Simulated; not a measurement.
# As2Se6Ta2, r2SCAN: a self-consistent calculation at fixed positions

Program: an electronic-structure code (development build), plane waves with its own PAW datasets. The cell is a known structure type with other elements put in, then strained and with its atoms displaced. It was generated, and needn't be a real material.

## Input

Lengths are in Å, energies in eV and positions fractional. Keys for the starting density, mixing and convergence are left out.

```yaml
crystal:
  lattice:
    - [6.947469, -0.067431, 0.072677]
    - [-3.532131, 6.111398, -0.134874]
    - [0.060978, -0.095464, 5.977367]
  atoms:
    - { symbol: As, position: [0.345389, 0.656556, 0.717962] }
    - { symbol: As, position: [0.634401, 0.337764, 0.275922] }
    - { symbol: Se, position: [0.21257, 0.373564, 0.280094] }
    - { symbol: Se, position: [0.797034, 0.138552, 0.750726] }
    - { symbol: Se, position: [0.655593, 0.822838, 0.274678] }
    - { symbol: Se, position: [0.8406, 0.649177, 0.715383] }
    - { symbol: Se, position: [0.194135, 0.809471, 0.251729] }
    - { symbol: Se, position: [0.326916, 0.190784, 0.75125] }
    - { symbol: Ta, position: [0.953613, 0.914967, 0.013783] }
    - { symbol: Ta, position: [0.979172, 0.979675, 0.471336] }
kpoints:
  mp_grid: { grid: [3, 3, 3], shift: [0.0, 0.5, 0.0] }
magnetization:
  spin_polarized: false
scf:
  occupations: { method: gaussian, width: 0.0887 }
  lower_state_search: "off"
hamiltonian:
  pseudopotentials: { kind: paw }
  xc: r2scan
basis:
  ecutwfc: 500
```

## Result

- Free energy: -62484.5648 eV per cell, -6248.4565 eV per atom (its zero depends on the PAW datasets)
- Energy extrapolated to zero smearing: -62484.5440 eV per cell
- Valence electrons: 152
- k-points at the start of the run: 14
- Spin: not polarised

Electrons near each atom are the smooth valence density's integral over a sphere (radii in Å: As 1.40, Se 1.40, Ta 1.40). The spheres may overlap, only waves up to 11 Å⁻¹ are summed, and the values aren't ionic charges.

| Atom | Electrons |
|---|---|
| As 1 | 13.41 |
| As 2 | 13.42 |
| Se 3 | 14.82 |
| Se 4 | 14.91 |
| Se 5 | 15.41 |
| Se 6 | 15.18 |
| Se 7 | 14.98 |
| Se 8 | 14.88 |
| Ta 9 | 11.23 |
| Ta 10 | 11.43 |

Long-wave Fourier components of the smooth valence density, as its integral over the cell times exp(-iG·r), in electrons:

| h k l | d, Å | Re | Im |
|---|---|---|---|
| 1 -1 0 | 6.079 | 23.0 | -0.04 |
| 0 1 0 | 6.074 | 13.0 | 9.71 |
| 1 0 0 | 5.981 | 9.93 | 0.99 |
| 0 0 1 | 5.974 | -12.6 | -2.73 |
| 1 -1 1 | 4.335 | -0.16 | -4.49 |
| 0 1 -1 | 4.329 | -3.56 | -0.99 |
| 1 0 1 | 4.231 | -5.30 | 3.51 |
| 1 0 -1 | 4.223 | 8.03 | -2.82 |
| 0 1 1 | 4.193 | 10.8 | 1.93 |
| 1 -1 -1 | 4.191 | -3.64 | -2.85 |
| 1 -2 0 | 3.527 | 11.9 | 4.94 |
| 2 -1 0 | 3.473 | 13.1 | -3.68 |
| 1 1 0 | 3.470 | 11.1 | 18.9 |
| 1 -2 1 | 3.089 | -4.62 | -7.11 |

This state isn't known to be the ground state.
